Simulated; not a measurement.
# Cu2Sc2O4, r2SCAN: a self-consistent calculation at fixed positions

Program: an electronic-structure code (development build), plane waves with its own PAW datasets. The cell matches entry 4000159 of the Crystallography Open Database, at 1.044 times its volume per atom.

## Input

Lengths are in Å, energies in eV and positions fractional. Keys for the starting density, mixing and convergence are left out.

```yaml
crystal:
  lattice:
    - [3.26319984, 0.0, 0.0]
    - [-1.63159992, 2.82600979, 0.0]
    - [0.0, 0.0, 11.57297617]
  atoms:
    - { symbol: Cu, position: [0.3333, 0.6667, 0.25] }
    - { symbol: Cu, position: [0.6666, 0.3333, 0.75] }
    - { symbol: Sc, position: [0.0, 0.0, 0.0] }
    - { symbol: Sc, position: [0.0, 0.0, 0.5] }
    - { symbol: O, position: [0.3333, 0.6667, 0.08945] }
    - { symbol: O, position: [0.6666, 0.3333, 0.58945] }
    - { symbol: O, position: [0.3333, 0.6667, 0.41055] }
    - { symbol: O, position: [0.6667, 0.3334, 0.91055] }
kpoints:
  mp_grid: { grid: [6, 6, 2], shift: [0.0, 0.0, 0.0] }
magnetization:
  spin_polarized: false
scf:
  occupations: { method: fermi_dirac }
hamiltonian:
  pseudopotentials: { kind: paw }
  xc: r2scan
basis:
  ecutwfc: 500
```

## Result

- Free energy: -19828.2439 eV per cell, -2478.5305 eV per atom (its zero depends on the PAW datasets)
- Energy extrapolated to zero smearing: -19828.2439 eV per cell
- Valence electrons: 84
- k-points at the start of the run: 40
- Spin: not polarised

Electrons near each atom are the smooth valence density's integral over a sphere (radii in Å: Cu 1.40, Sc 1.40, O 0.95). The spheres may overlap, only waves up to 11 Å⁻¹ are summed, and the values aren't ionic charges.

| Atom | Electrons |
|---|---|
| Cu 1 | 18.87 |
| Cu 2 | 18.87 |
| Sc 3 | 9.80 |
| Sc 4 | 9.80 |
| O 5 | 5.77 |
| O 6 | 5.77 |
| O 7 | 5.77 |
| O 8 | 5.77 |

Long-wave Fourier components of the smooth valence density, as its integral over the cell times exp(-iG·r), in electrons:

| h k l | d, Å | Re | Im |
|---|---|---|---|
| 0 0 2 | 5.787 | -7.12 | 0.00 |
| 0 0 4 | 2.893 | 29.9 | 0.00 |
| 1 0 0 | 2.826 | -11.0 | -0.01 |
| 1 -1 0 | 2.826 | -11.0 | -0.01 |
| 0 1 0 | 2.826 | -11.0 | 0.00 |
| 1 0 1 | 2.745 | -32.0 | -0.01 |
| 1 0 -1 | 2.745 | 32.0 | 0.01 |
| 1 -1 1 | 2.745 | 32.0 | 0.01 |
| 1 -1 -1 | 2.745 | -32.0 | -0.01 |
| 0 1 1 | 2.745 | 32.0 | 0.00 |
| 0 1 -1 | 2.745 | -32.0 | 0.00 |
| 1 0 2 | 2.539 | 20.7 | 0.01 |
| 1 0 -2 | 2.539 | 20.7 | 0.00 |
| 1 -1 2 | 2.539 | 20.7 | 0.00 |

This state isn't known to be the ground state.
